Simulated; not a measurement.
# Zn2CdGeTe4, BLYP: a self-consistent calculation at fixed positions

Program: an electronic-structure code (development build), plane waves with its own PAW datasets. The cell is a slab in vacuum. It was generated, and needn't be a real material.

## Input

Lengths are in Å, energies in eV and positions fractional. Keys for the starting density, mixing and convergence are left out.

```yaml
crystal:
  lattice:
    - [6.614248, 0.0, 0.0]
    - [-1.72845, 6.528184, 0.0]
    - [0.0, 0.0, 20.35983288]
  atoms:
    - { symbol: Zn, position: [0.407701, 0.588267, 0.42619202] }
    - { symbol: Zn, position: [0.209494, 0.804104, 0.55556407] }
    - { symbol: Cd, position: [0.70517, 0.291597, 0.56016824] }
    - { symbol: Ge, position: [0.908095, 0.09071, 0.4289159] }
    - { symbol: Te, position: [0.072766, 0.25759, 0.53346403] }
    - { symbol: Te, position: [0.923587, 0.717003, 0.41748869] }
    - { symbol: Te, position: [0.542441, 0.123963, 0.44256898] }
    - { symbol: Te, position: [0.664199, 0.68748, 0.58251131] }
kpoints:
  mp_grid: { grid: [3, 3, 1], shift: [0.5, 0.5, 0.0] }
magnetization:
  spin_polarized: false
scf:
  occupations: { method: fermi_dirac }
  lower_state_search: "off"
hamiltonian:
  pseudopotentials: { kind: paw }
  xc: blyp
efield:
  axis: 3
  dipole_correction: true
basis:
  ecutwfc: 420
```

## Result

- Free energy: -47218.8258 eV per cell, -5902.3532 eV per atom (its zero depends on the PAW datasets)
- Energy extrapolated to zero smearing: -47218.7087 eV per cell
- Valence electrons: 122
- k-points at the start of the run: 5
- Spin: not polarised

Electrons near each atom are the smooth valence density's integral over a sphere (radii in Å: Zn 1.40, Cd 1.40, Ge 1.40, Te 1.40). The spheres may overlap, only waves up to 11 Å⁻¹ are summed, and the values aren't ionic charges.

| Atom | Electrons |
|---|---|
| Zn 1 | 10.77 |
| Zn 2 | 10.76 |
| Cd 3 | 18.81 |
| Ge 4 | 12.97 |
| Te 5 | 14.20 |
| Te 6 | 14.01 |
| Te 7 | 14.15 |
| Te 8 | 13.99 |

Long-wave Fourier components of the smooth valence density, as its integral over the cell times exp(-iG·r), in electrons:

| h k l | d, Å | Re | Im |
|---|---|---|---|
| 0 0 1 | 20.360 | -110 | -2.20 |
| 0 0 2 | 10.180 | 78.6 | 2.92 |
| 0 0 3 | 6.787 | -36.6 | -1.33 |
| 0 1 0 | 6.528 | 1.35 | -5.32 |
| 1 0 0 | 6.394 | 3.43 | 23.7 |
| 0 1 1 | 6.216 | 0.43 | 1.38 |
| 0 1 -1 | 6.216 | -4.12 | 13.0 |
| 1 0 1 | 6.100 | -6.04 | -24.0 |
| 1 0 -1 | 6.100 | -0.76 | -16.6 |
| 0 1 2 | 5.495 | -1.23 | -1.44 |
| 0 1 -2 | 5.495 | 7.29 | -22.0 |
| 1 0 2 | 5.415 | 7.58 | 16.4 |
| 1 0 -2 | 5.415 | -0.83 | 6.09 |
| 1 -1 0 | 5.295 | -3.56 | 0.58 |

This state isn't known to be the ground state.
